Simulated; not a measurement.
# Ca2I2F10, r2SCAN: a self-consistent calculation at fixed positions

Program: an electronic-structure code (development build), plane waves with its own PAW datasets. The cell is a known structure type with other elements put in, at an estimated volume, with no exact symmetry. It was generated, and needn't be a real material.

## Input

Lengths are in Å, energies in eV and positions fractional. Keys for the starting density, mixing and convergence are left out.

```yaml
crystal:
  lattice:
    - [4.77241076, 3.4508383, 0.04051411]
    - [4.74574207, -3.41405878, 0.00554256]
    - [3.3630938, -0.02373087, -7.13938223]
  atoms:
    - { symbol: Ca, position: [0.539773, 0.468497, 0.742831] }
    - { symbol: Ca, position: [0.458585, 0.538469, 0.246813] }
    - { symbol: I, position: [0.98879, 0.012635, 0.002093] }
    - { symbol: I, position: [0.995614, 0.005009, 0.495106] }
    - { symbol: F, position: [0.94272, 0.058352, 0.754804] }
    - { symbol: F, position: [0.056655, 0.943393, 0.254985] }
    - { symbol: F, position: [0.737412, 0.285143, 0.031601] }
    - { symbol: F, position: [0.713897, 0.261598, 0.466444] }
    - { symbol: F, position: [0.267074, 0.698608, 0.979711] }
    - { symbol: F, position: [0.286971, 0.737641, 0.522385] }
    - { symbol: F, position: [0.758964, 0.792017, 0.118753] }
    - { symbol: F, position: [0.2094, 0.249614, 0.386259] }
    - { symbol: F, position: [0.237133, 0.199032, 0.891508] }
    - { symbol: F, position: [0.807882, 0.759569, 0.610513] }
kpoints:
  mp_grid: { grid: [4, 4, 3], shift: [0.5, 0.0, 0.5] }
magnetization:
  spin_polarized: false
scf:
  occupations: { method: fermi_dirac }
  lower_state_search: "off"
hamiltonian:
  pseudopotentials: { kind: paw }
  xc: r2scan
basis:
  ecutwfc: 500
```

## Result

- Free energy: -26786.8306 eV per cell, -1913.3450 eV per atom (its zero depends on the PAW datasets)
- Energy extrapolated to zero smearing: -26786.7003 eV per cell
- Valence electrons: 124
- k-points at the start of the run: 24
- Spin: not polarised

Electrons near each atom are the smooth valence density's integral over a sphere (radii in Å: Ca 1.40, I 1.40, F 0.96). The spheres may overlap, only waves up to 11 Å⁻¹ are summed, and the values aren't ionic charges.

| Atom | Electrons |
|---|---|
| Ca 1 | 8.30 |
| Ca 2 | 8.34 |
| I 3 | 16.15 |
| I 4 | 16.15 |
| F 5 | 6.85 |
| F 6 | 6.89 |
| F 7 | 6.86 |
| F 8 | 6.84 |
| F 9 | 6.77 |
| F 10 | 6.81 |
| F 11 | 6.79 |
| F 12 | 6.78 |
| F 13 | 6.81 |
| F 14 | 6.82 |

Long-wave Fourier components of the smooth valence density, as its integral over the cell times exp(-iG·r), in electrons:

| h k l | d, Å | Re | Im |
|---|---|---|---|
| 0 0 1 | 7.155 | -0.24 | -2.07 |
| 1 0 0 | 5.402 | 25.4 | 0.99 |
| 0 1 0 | 5.343 | 24.2 | -1.29 |
| 0 1 1 | 4.970 | 3.37 | -1.22 |
| 1 0 1 | 4.966 | -3.93 | 0.40 |
| 1 1 1 | 4.667 | 0.66 | -1.45 |
| 1 1 0 | 4.315 | 52.8 | 0.52 |
| 1 0 -1 | 3.862 | 2.66 | 0.33 |
| 0 1 -1 | 3.817 | -2.69 | -0.71 |
| 1 1 2 | 3.599 | 23.5 | 0.56 |
| 0 0 2 | 3.578 | 24.0 | 0.22 |
| 1 -1 0 | 3.432 | 42.3 | 3.00 |
| 0 1 2 | 3.430 | 42.4 | 0.32 |
| 1 0 2 | 3.412 | 42.1 | 1.14 |

This state isn't known to be the ground state.
